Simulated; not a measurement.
# C2Ir2Ba, HSE06: a self-consistent calculation at fixed positions

Program: an electronic-structure code (development build), plane waves with its own PAW datasets. The cell is a known structure type with other elements put in, at an estimated volume. It was generated, and needn't be a real material.

## Input

Lengths are in Å, energies in eV and positions fractional. Keys for the starting density, mixing and convergence are left out.

```yaml
crystal:
  lattice:
    - [0.0, 3.71005099, 0.0]
    - [3.71005099, 0.0, 0.0]
    - [1.8550255, 1.8550255, -5.91013287]
  atoms:
    - { symbol: C, position: [0.3523, 0.3523, 0.2954] }
    - { symbol: C, position: [0.6477, 0.6477, 0.7046] }
    - { symbol: Ir, position: [0.75, 0.25, 0.5], spin: 1.0 }
    - { symbol: Ir, position: [0.25, 0.75, 0.5], spin: -1.0 }
    - { symbol: Ba, position: [0.0, 0.0, 0.0] }
kpoints:
  mp_grid: { grid: [3, 3, 2], shift: [0, 0, 0] }
magnetization:
  spin_polarized: true
scf:
  occupations: { method: gaussian, width: 0.013 }
hamiltonian:
  pseudopotentials: { kind: paw }
  xc: hse06
basis:
  ecutwfc: 420
```

## Result

The hybrid ran on the mesh above. Its free energy and density were then corrected to a 5×5×3 mesh, by adding the change that a PBE run showed between the two meshes.

- Free energy: -30328.5011 eV per cell, -6065.7002 eV per atom (its zero depends on the PAW datasets)
- Valence electrons: 52
- k-points at the start of the run: 8
- Spin: collinear
- Total spin moment of the cell: about 0.0 μB

Electrons near each atom are the smooth valence density's integral over a sphere (radii in Å: C 1.06, Ir 1.40, Ba 1.40). The spheres may overlap, only waves up to 11 Å⁻¹ are summed, and the values aren't ionic charges. The spin moments are the program's own, from other spheres that don't overlap.

| Atom | Electrons | Spin moment, μB |
|---|---|---|
| C 1 | 3.61 | 0.01 |
| C 2 | 3.61 | 0.01 |
| Ir 3 | 16.34 | 0.02 |
| Ir 4 | 16.34 | 0.02 |
| Ba 5 | 7.40 | 0.01 |

Long-wave Fourier components of the smooth valence density, as its integral over the cell times exp(-iG·r), in electrons:

| h k l | d, Å | Re | Im |
|---|---|---|---|
| 0 0 1 | 5.910 | -24.0 | 0.00 |
| 0 1 1 | 3.540 | 1.14 | 0.00 |
| 1 0 1 | 3.540 | 1.14 | 0.00 |
| 0 1 0 | 3.540 | 1.14 | 0.00 |
| 1 0 0 | 3.540 | 1.14 | 0.00 |
| 0 0 2 | 2.955 | 18.8 | 0.00 |
| 0 1 2 | 2.701 | 6.35 | 0.00 |
| 0 1 -1 | 2.701 | 6.35 | 0.00 |
| 1 0 2 | 2.701 | 6.35 | 0.00 |
| 1 0 -1 | 2.701 | 6.35 | 0.00 |
| 1 1 1 | 2.623 | -10.7 | 0.00 |
| 1 -1 0 | 2.623 | -10.6 | 0.00 |
| 1 1 2 | 2.398 | 16.5 | 0.00 |
| 1 -1 1 | 2.398 | 16.5 | 0.00 |

This state isn't known to be the ground state.
